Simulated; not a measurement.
# Co2ScSn, r2SCAN: a self-consistent calculation at fixed positions

Program: an electronic-structure code (development build), plane waves with its own PAW datasets. The cell matches entry 1524743 of the Crystallography Open Database, at 0.992 times its volume per atom.

## Input

Lengths are in Å, energies in eV and positions fractional. Keys for the starting density, mixing and convergence are left out.

```yaml
crystal:
  lattice:
    - [0.0, 3.085617, 3.085617]
    - [3.085617, 0.0, 3.085617]
    - [3.085617, 3.085617, 0.0]
  atoms:
    - { symbol: Co, position: [0.25, 0.25, 0.25] }
    - { symbol: Co, position: [0.75, 0.75, 0.75] }
    - { symbol: Sc, position: [0.5, 0.5, 0.5] }
    - { symbol: Sn, position: [0.0, 0.0, 0.0] }
kpoints:
  mp_grid: { grid: [5, 5, 5], shift: [0.0, 0.0, 0.0] }
magnetization:
  spin_polarized: false
scf:
  occupations: { method: fermi_dirac }
  lower_state_search: "off"
hamiltonian:
  pseudopotentials: { kind: paw }
  xc: r2scan
basis:
  ecutwfc: 500
```

## Result

- Free energy: -18443.3550 eV per cell, -4610.8388 eV per atom (its zero depends on the PAW datasets)
- Energy extrapolated to zero smearing: -18443.2864 eV per cell
- Valence electrons: 59
- k-points at the start of the run: 10
- Spin: not polarised

Electrons near each atom are the smooth valence density's integral over a sphere (radii in Å: Co 1.39, Sc 1.40, Sn 1.40). The spheres may overlap, only waves up to 11 Å⁻¹ are summed, and the values aren't ionic charges.

| Atom | Electrons |
|---|---|
| Co 1 | 16.86 |
| Co 2 | 16.86 |
| Sc 3 | 9.73 |
| Sn 4 | 12.46 |

Long-wave Fourier components of the smooth valence density, as its integral over the cell times exp(-iG·r), in electrons:

| h k l | d, Å | Re | Im |
|---|---|---|---|
| 1 1 1 | 3.563 | 2.09 | 0.00 |
| 0 0 1 | 3.563 | 2.09 | 0.00 |
| 0 1 0 | 3.563 | 2.09 | 0.00 |
| 1 0 0 | 3.563 | 2.09 | 0.00 |
| 0 1 1 | 3.086 | -10.8 | 0.00 |
| 1 0 1 | 3.086 | -10.8 | 0.00 |
| 1 1 0 | 3.086 | -10.8 | 0.00 |
| 1 2 1 | 2.182 | 30.9 | 0.00 |
| 2 1 1 | 2.182 | 30.9 | 0.00 |
| 0 1 -1 | 2.182 | 30.9 | 0.00 |
| 1 0 -1 | 2.182 | 30.9 | 0.00 |
| 1 1 2 | 2.182 | 30.9 | 0.00 |
| 1 -1 0 | 2.182 | 30.9 | 0.00 |
| 0 1 2 | 1.861 | 1.06 | 0.00 |

This state isn't known to be the ground state.
